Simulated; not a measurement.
# Zr6In2, a composed functional: a self-consistent calculation at fixed positions

Program: an electronic-structure code (development build), plane waves with its own PAW datasets. The cell is strained, with displaced atoms. It was generated, and needn't be a real material.

## Input

Lengths are in Å, energies in eV and positions fractional. Keys for the starting density, mixing and convergence are left out.

```yaml
crystal:
  lattice:
    - [8.67727, -0.029931, -0.039548]
    - [-0.014966, 4.405181, 0.001643]
    - [-0.019774, 0.001643, 4.351707]
  atoms:
    - { symbol: Zr, position: [0.993187, 0.541992, 0.503683] }
    - { symbol: Zr, position: [0.4991, 0.494838, 0.503964] }
    - { symbol: Zr, position: [0.249932, 0.011713, 0.506585] }
    - { symbol: Zr, position: [0.750771, 0.999244, 0.517343] }
    - { symbol: Zr, position: [0.247526, 0.500547, 0.015249] }
    - { symbol: Zr, position: [0.748445, 0.49545, 0.988737] }
    - { symbol: In, position: [0.991634, 0.999159, 0.013965] }
    - { symbol: In, position: [0.508154, 0.99105, 0.983524] }
kpoints:
  mp_grid: { grid: [2, 4, 4], shift: [0.0, 0.5, 0.0] }
magnetization:
  spin_polarized: false
scf:
  occupations: { method: fermi_dirac, width: 0.0242 }
  lower_state_search: "off"
hamiltonian:
  pseudopotentials: { kind: paw }
  xc: { exchange: r2scan, correlation: pbe }
basis:
  ecutwfc: 500
```

## Result

- Free energy: -36391.4387 eV per cell, -4548.9298 eV per atom (its zero depends on the PAW datasets)
- Energy extrapolated to zero smearing: -36391.4352 eV per cell
- Valence electrons: 98
- k-points at the start of the run: 16
- Spin: not polarised

Electrons near each atom are the smooth valence density's integral over a sphere (radii in Å: Zr 1.40, In 1.40). The spheres may overlap, only waves up to 11 Å⁻¹ are summed, and the values aren't ionic charges.

| Atom | Electrons |
|---|---|
| Zr 1 | 10.18 |
| Zr 2 | 10.16 |
| Zr 3 | 10.11 |
| Zr 4 | 10.18 |
| Zr 5 | 10.12 |
| Zr 6 | 10.19 |
| In 7 | 11.78 |
| In 8 | 11.77 |

Long-wave Fourier components of the smooth valence density, as its integral over the cell times exp(-iG·r), in electrons:

| h k l | d, Å | Re | Im |
|---|---|---|---|
| 1 0 0 | 8.677 | 0.11 | 1.67 |
| 0 1 0 | 4.405 | 3.10 | 1.77 |
| 0 0 1 | 4.352 | 2.82 | 1.63 |
| 2 0 0 | 4.338 | 2.78 | 0.50 |
| 1 -1 0 | 3.939 | 0.76 | -1.12 |
| 1 1 0 | 3.917 | -0.19 | 2.52 |
| 1 0 -1 | 3.904 | 1.84 | 2.53 |
| 1 0 1 | 3.876 | -1.80 | -1.09 |
| 2 -1 0 | 3.102 | 3.75 | -2.63 |
| 0 1 1 | 3.097 | 3.26 | 0.23 |
| 0 1 -1 | 3.095 | 3.35 | -1.56 |
| 2 0 -1 | 3.086 | 3.24 | -0.57 |
| 2 1 0 | 3.080 | 3.56 | 2.23 |
| 2 0 1 | 3.058 | 3.49 | -1.28 |

This state isn't known to be the ground state.
